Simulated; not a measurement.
# K2Si2Te4, PBE: a self-consistent calculation at fixed positions

Program: an electronic-structure code (development build), plane waves with its own PAW datasets. The cell is a known structure type with other elements put in, at an estimated volume. It was generated, and needn't be a real material.

## Input

Lengths are in Å, energies in eV and positions fractional. Keys for the starting density, mixing and convergence are left out.

```yaml
crystal:
  lattice:
    - [-4.172174, 4.172174, 3.548143]
    - [4.172174, -4.172174, 3.548143]
    - [4.172174, 4.172174, -3.548143]
  atoms:
    - { symbol: K, position: [0.25, 0.25, 0.0] }
    - { symbol: K, position: [0.75, 0.75, 0.0] }
    - { symbol: Si, position: [0.75, 0.25, 0.5] }
    - { symbol: Si, position: [0.25, 0.75, 0.5] }
    - { symbol: Te, position: [0.17544, 0.32456, 0.5] }
    - { symbol: Te, position: [0.32456, 0.82456, 0.14912] }
    - { symbol: Te, position: [0.82456, 0.67544, 0.5] }
    - { symbol: Te, position: [0.67544, 0.17544, 0.85088] }
kpoints:
  mp_grid: { grid: [4, 4, 3], shift: [0.5, 0.5, 0.5] }
magnetization:
  spin_polarized: false
scf:
  occupations: { method: fermi_dirac }
  lower_state_search: "off"
hamiltonian:
  pseudopotentials: { kind: paw }
  xc: pbe
basis:
  ecutwfc: 420
```

## Result

- Free energy: -32270.0502 eV per cell, -4033.7563 eV per atom (its zero depends on the PAW datasets)
- Energy extrapolated to zero smearing: -32270.0091 eV per cell
- Valence electrons: 90
- k-points at the start of the run: 16
- Spin: not polarised

Electrons near each atom are the smooth valence density's integral over a sphere (radii in Å: K 1.40, Si 1.40, Te 1.40). The spheres may overlap, only waves up to 11 Å⁻¹ are summed, and the values aren't ionic charges.

| Atom | Electrons |
|---|---|
| K 1 | 7.86 |
| K 2 | 7.86 |
| Si 3 | 3.02 |
| Si 4 | 3.02 |
| Te 5 | 14.10 |
| Te 6 | 14.10 |
| Te 7 | 14.10 |
| Te 8 | 14.10 |

Long-wave Fourier components of the smooth valence density, as its integral over the cell times exp(-iG·r), in electrons:

| h k l | d, Å | Re | Im |
|---|---|---|---|
| 0 0 1 | 5.900 | -1.93 | 0.00 |
| 1 -1 0 | 5.900 | -1.94 | 0.00 |
| 1 -1 1 | 4.172 | -11.4 | 0.00 |
| 1 -1 -1 | 4.172 | -11.4 | 0.00 |
| 1 1 -1 | 3.548 | 28.4 | 0.00 |
| 0 1 1 | 3.303 | 29.3 | 0.00 |
| 0 1 -2 | 3.303 | -29.3 | 0.00 |
| 1 0 1 | 3.303 | -29.3 | 0.00 |
| 1 0 -2 | 3.303 | 29.3 | 0.00 |
| 1 -2 0 | 3.303 | -29.3 | 0.00 |
| 1 -2 1 | 3.303 | 29.3 | 0.00 |
| 2 -1 0 | 3.303 | 29.3 | 0.00 |
| 2 -1 -1 | 3.303 | -29.3 | 0.00 |
| 0 2 -1 | 3.041 | -15.8 | 0.00 |

This state isn't known to be the ground state.
